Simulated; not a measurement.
# Nb3CsO10Sr2, a composed functional: a self-consistent calculation at fixed positions

Program: an electronic-structure code (development build), plane waves with its own PAW datasets. The cell is strained, with displaced atoms. It was generated, and needn't be a real material.

## Input

Lengths are in Å, energies in eV and positions fractional. Keys for the starting density, mixing and convergence are left out.

```yaml
crystal:
  lattice:
    - [3.970398, 0.02956001, -0.02805096]
    - [0.02956001, 3.92572837, 0.0442347]
    - [-0.11064758, 0.17448467, 15.51160912]
  atoms:
    - { symbol: Nb, position: [0.01349595, 0.99399647, 0.28475541], spin: 1.0 }
    - { symbol: Nb, position: [0.98496306, 0.99804072, 0.7147916], spin: 1.0 }
    - { symbol: Cs, position: [0.50565096, 0.50911607, 0.49901685] }
    - { symbol: Nb, position: [0.01275652, 0.98812354, 0.0033494], spin: 1.0 }
    - { symbol: O, position: [0.99868504, 0.98438277, 0.12947558] }
    - { symbol: O, position: [0.99681572, 0.00367008, 0.87576674] }
    - { symbol: O, position: [0.98904931, 0.48969474, 0.9989775] }
    - { symbol: O, position: [0.51795995, 0.99689311, 0.00353197] }
    - { symbol: Sr, position: [0.49281565, 0.49711996, 0.14702383] }
    - { symbol: Sr, position: [0.50679114, 0.49463655, 0.8569879] }
    - { symbol: O, position: [0.01155882, 0.98752906, 0.38538503] }
    - { symbol: O, position: [0.99486799, 0.00641022, 0.60887675] }
    - { symbol: O, position: [0.99637273, 0.49516945, 0.26285127] }
    - { symbol: O, position: [0.50443629, 0.96981481, 0.25543736] }
    - { symbol: O, position: [0.00476803, 0.48921684, 0.74391378] }
    - { symbol: O, position: [0.51093393, 0.98313043, 0.7423574] }
kpoints:
  mp_grid: { grid: [5, 5, 2], shift: [0.5, 0.5, 0.5] }
magnetization:
  spin_polarized: true
scf:
  occupations: { method: gaussian, width: 0.0188 }
hamiltonian:
  pseudopotentials: { kind: paw }
  xc: { exchange: { rpw86: 0.11, rpbe: 0.89 }, correlation: pbe }
basis:
  ecutwfc: 420
```

## Result

- Free energy: -32196.8884 eV per cell, -2012.3055 eV per atom (its zero depends on the PAW datasets)
- Energy extrapolated to zero smearing: -32196.8884 eV per cell
- Valence electrons: 128
- k-points at the start of the run: 25
- Spin: collinear, with every site's spin moment under 0.01 μB

Electrons near each atom are the smooth valence density's integral over a sphere (radii in Å: Nb 1.40, Cs 1.40, O 0.95, Sr 1.40). The spheres may overlap, only waves up to 11 Å⁻¹ are summed, and the values aren't ionic charges.

| Atom | Electrons |
|---|---|
| Nb 1 | 13.03 |
| Nb 2 | 12.61 |
| Cs 3 | 6.70 |
| Nb 4 | 12.19 |
| O 5 | 5.73 |
| O 6 | 5.71 |
| O 7 | 5.81 |
| O 8 | 5.79 |
| Sr 9 | 8.05 |
| Sr 10 | 8.03 |
| O 11 | 6.06 |
| O 12 | 5.91 |
| O 13 | 5.79 |
| O 14 | 5.77 |
| O 15 | 5.77 |
| O 16 | 5.77 |

Long-wave Fourier components of the smooth valence density, as its integral over the cell times exp(-iG·r), in electrons:

| h k l | d, Å | Re | Im |
|---|---|---|---|
| 0 0 1 | 15.508 | 20.3 | -0.86 |
| 0 0 2 | 7.754 | -16.1 | -0.11 |
| 0 0 3 | 5.169 | 14.6 | 0.24 |
| 1 0 0 | 3.970 | 29.4 | 0.91 |
| 0 1 0 | 3.925 | 29.2 | 2.37 |
| 0 0 4 | 3.877 | 23.3 | -0.94 |
| 1 0 -1 | 3.859 | 3.25 | 0.46 |
| 1 0 1 | 3.833 | -1.21 | 0.18 |
| 0 1 1 | 3.825 | 3.12 | -0.46 |
| 0 1 -1 | 3.784 | -0.44 | 0.33 |
| 1 0 -2 | 3.554 | -6.55 | -0.53 |
| 0 1 2 | 3.534 | -5.94 | -1.95 |
| 1 0 2 | 3.513 | -5.35 | 0.34 |
| 0 1 -2 | 3.470 | -5.89 | 0.56 |

This state isn't known to be the ground state.
